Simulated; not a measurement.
# K2Sb2Al2O7, a composed functional: a self-consistent calculation at fixed positions

Program: an electronic-structure code (development build), plane waves with its own PAW datasets. The cell is disordered. It was generated, and needn't be a real material.

## Input

Lengths are in Å, energies in eV and positions fractional. Keys for the starting density, mixing and convergence are left out.

```yaml
crystal:
  lattice:
    - [6.703182, 0.538648, -0.250664]
    - [2.178835, 5.532488, 3.800007]
    - [1.300454, -1.285724, 5.94387]
  atoms:
    - { symbol: K, position: [0.044608, 0.783995, 0.698666] }
    - { symbol: K, position: [0.623257, 0.355969, 0.526652] }
    - { symbol: Sb, position: [0.420962, 0.01226, 0.003147] }
    - { symbol: Sb, position: [0.952587, 0.118723, 0.995642] }
    - { symbol: Al, position: [0.233043, 0.433275, 0.218932] }
    - { symbol: Al, position: [0.587583, 0.527133, 0.951219] }
    - { symbol: O, position: [0.577379, 0.159788, 0.209129] }
    - { symbol: O, position: [0.75778, 0.703608, 0.115812] }
    - { symbol: O, position: [0.954907, 0.548553, 0.459745] }
    - { symbol: O, position: [0.030763, 0.201476, 0.312973] }
    - { symbol: O, position: [0.784703, 0.860586, 0.304686] }
    - { symbol: O, position: [0.420809, 0.047756, 0.506324] }
    - { symbol: O, position: [0.265224, 0.729551, 0.277521] }
kpoints:
  mp_grid: { grid: [3, 3, 3], shift: [0.5, 0.0, 0.0] }
magnetization:
  spin_polarized: false
scf:
  occupations: { method: fermi_dirac }
  lower_state_search: "off"
hamiltonian:
  pseudopotentials: { kind: paw }
  xc: { exchange: r2scan, correlation: pbe }
basis:
  ecutwfc: 500
```

## Result

- Free energy: -21123.3582 eV per cell, -1624.8737 eV per atom (its zero depends on the PAW datasets)
- Energy extrapolated to zero smearing: -21123.2916 eV per cell
- Valence electrons: 96
- k-points at the start of the run: 14
- Spin: not polarised

Electrons near each atom are the smooth valence density's integral over a sphere (radii in Å: K 1.40, Sb 1.40, Al 1.40, O 0.95). The spheres may overlap, only waves up to 11 Å⁻¹ are summed, and the values aren't ionic charges.

| Atom | Electrons |
|---|---|
| K 1 | 7.84 |
| K 2 | 7.86 |
| Sb 3 | 12.65 |
| Sb 4 | 12.75 |
| Al 5 | 1.54 |
| Al 6 | 1.61 |
| O 7 | 5.42 |
| O 8 | 5.36 |
| O 9 | 5.36 |
| O 10 | 5.42 |
| O 11 | 5.28 |
| O 12 | 5.33 |
| O 13 | 5.44 |

Long-wave Fourier components of the smooth valence density, as the integral over the cell of the density times exp(-iG·r), in electrons:

| h k l | d, Å | Re | Im |
|---|---|---|---|
| 1 0 0 | 6.303 | 3.53 | 5.83 |
| 0 1 0 | 6.081 | 21.3 | -3.27 |
| 0 0 1 | 5.652 | 6.66 | -19.1 |
| 0 1 1 | 5.304 | 18.4 | -5.98 |
| 1 1 0 | 5.297 | -3.12 | -0.68 |
| 1 1 1 | 4.795 | -1.30 | -3.41 |
| 1 0 1 | 4.232 | 3.26 | 2.27 |
| 1 0 -1 | 4.183 | -5.41 | -2.90 |
| 1 -1 0 | 3.813 | -8.92 | -11.0 |
| 1 -1 -1 | 3.582 | -3.63 | 12.1 |
| 0 1 -1 | 3.510 | 18.2 | 0.13 |
| 1 2 1 | 3.425 | 4.65 | -12.1 |
| 1 1 -1 | 3.326 | 1.04 | -14.4 |
| 0 2 1 | 3.264 | -3.18 | -7.48 |

This state isn't known to be the ground state.
